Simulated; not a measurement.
# F6SnCu, PBE +U with spin-orbit coupling: a self-consistent calculation at fixed positions

Program: an electronic-structure code (development build), plane waves with its own PAW datasets. The cell is a crystal's, with a point defect. It was generated, and needn't be a real material.

## Input

Lengths are in Å, energies in eV and positions fractional. Keys for the starting density, mixing and convergence are left out.

```yaml
crystal:
  lattice:
    - [2.572357, 4.462281, -0.007151]
    - [-2.589776, 4.472338, -0.006657]
    - [-2.584413, 1.486969, 4.627324]
  atoms:
    - { symbol: F, position: [0.423187, 0.569417, 0.259773] }
    - { symbol: F, position: [0.990236, 0.196107, 0.241606] }
    - { symbol: F, position: [0.79469, 0.754291, 0.254789] }
    - { symbol: F, position: [0.591793, 0.468072, 0.727168] }
    - { symbol: F, position: [0.963945, 0.852623, 0.729941] }
    - { symbol: F, position: [0.186605, 0.248587, 0.753203] }
    - { symbol: Sn, position: [0.491254, 0.007037, 0.486983] }
    - { symbol: Cu, position: [0.995867, 0.004084, 0.027423], spin: 1, spin_axis: [-0.46949, 0.27012, 0.8406] }
kpoints:
  mp_grid: { grid: [4, 5, 4], shift: [0.5, 0.0, 0.5] }
magnetization:
  noncollinear: true
  spin_orbit: true
scf:
  occupations: { method: fermi_dirac }
hamiltonian:
  pseudopotentials: { kind: paw_fr }
  xc: pbe
  hubbard:
    projectors: all-electron-ortho-atomic
    sites: [{ species: Cu, l: d, u_eff: 6.67 }]
basis:
  ecutwfc: 420
```

## Result

- Free energy: -17497.0257 eV per cell, -2187.1282 eV per atom (its zero depends on the PAW datasets)
- Energy extrapolated to zero smearing: -17497.0201 eV per cell
- Valence electrons: 75
- k-points at the start of the run: 80
- Spin: spinor wavefunctions
- Total spin moment of the cell: about (-0.3, -0.2, -0.1) μB

Electrons near each atom are the smooth valence density's integral over a sphere (radii in Å: F 0.96, Sn 1.40, Cu 1.40). The spheres may overlap, only waves up to 11 Å⁻¹ are summed, and the values aren't ionic charges. The spin moments are the program's own, under a smooth weight round each atom that overlaps its neighbours', so an atom can show some of a neighbour's spin and they needn't add up to the total.

| Atom | Electrons | Spin moment (x, y, z), μB |
|---|---|---|
| F 1 | 6.62 | -0.01, 0.01, -0.04 |
| F 2 | 6.65 | -0.05, -0.05, -0.01 |
| F 3 | 6.61 | 0.01, -0.01, 0.02 |
| F 4 | 6.64 | -0.01, 0.01, -0.03 |
| F 5 | 6.60 | -0.03, -0.02, 0.00 |
| F 6 | 6.60 | 0.01, 0.00, 0.02 |
| Sn 7 | 11.63 | 0.00, 0.00, 0.00 |
| Cu 8 | 18.76 | -0.23, -0.16, -0.11 |

Eigenvalues of the Hubbard occupation matrices (spin and orbital together):

- Cu 8 3d: 0.18 0.99 0.99 0.99 0.99 1.00 1.00 1.00 1.00 1.00

Long-wave Fourier components of the smooth valence density, as its integral over the cell times exp(-iG·r), in electrons:

| h k l | d, Å | Re | Im |
|---|---|---|---|
| 0 0 1 | 4.629 | 4.05 | -3.70 |
| 0 1 1 | 4.260 | 12.3 | -3.64 |
| 1 1 0 | 4.256 | 11.5 | -2.72 |
| 1 0 0 | 4.246 | 11.9 | 2.40 |
| 0 1 0 | 3.765 | 19.2 | -0.32 |
| 1 0 -1 | 3.757 | 20.7 | 1.25 |
| 1 1 1 | 3.752 | 18.9 | -2.80 |
| 1 1 -1 | 2.745 | 23.5 | 1.31 |
| 0 1 2 | 2.742 | 24.7 | -4.52 |
| 1 0 1 | 2.738 | 25.2 | -0.96 |
| 1 2 1 | 2.584 | 5.35 | -2.36 |
| 1 -1 -1 | 2.581 | 6.69 | 1.39 |
| 2 1 0 | 2.575 | 10.0 | 2.06 |
| 0 1 -1 | 2.362 | 2.68 | 0.98 |

This state isn't known to be the ground state.
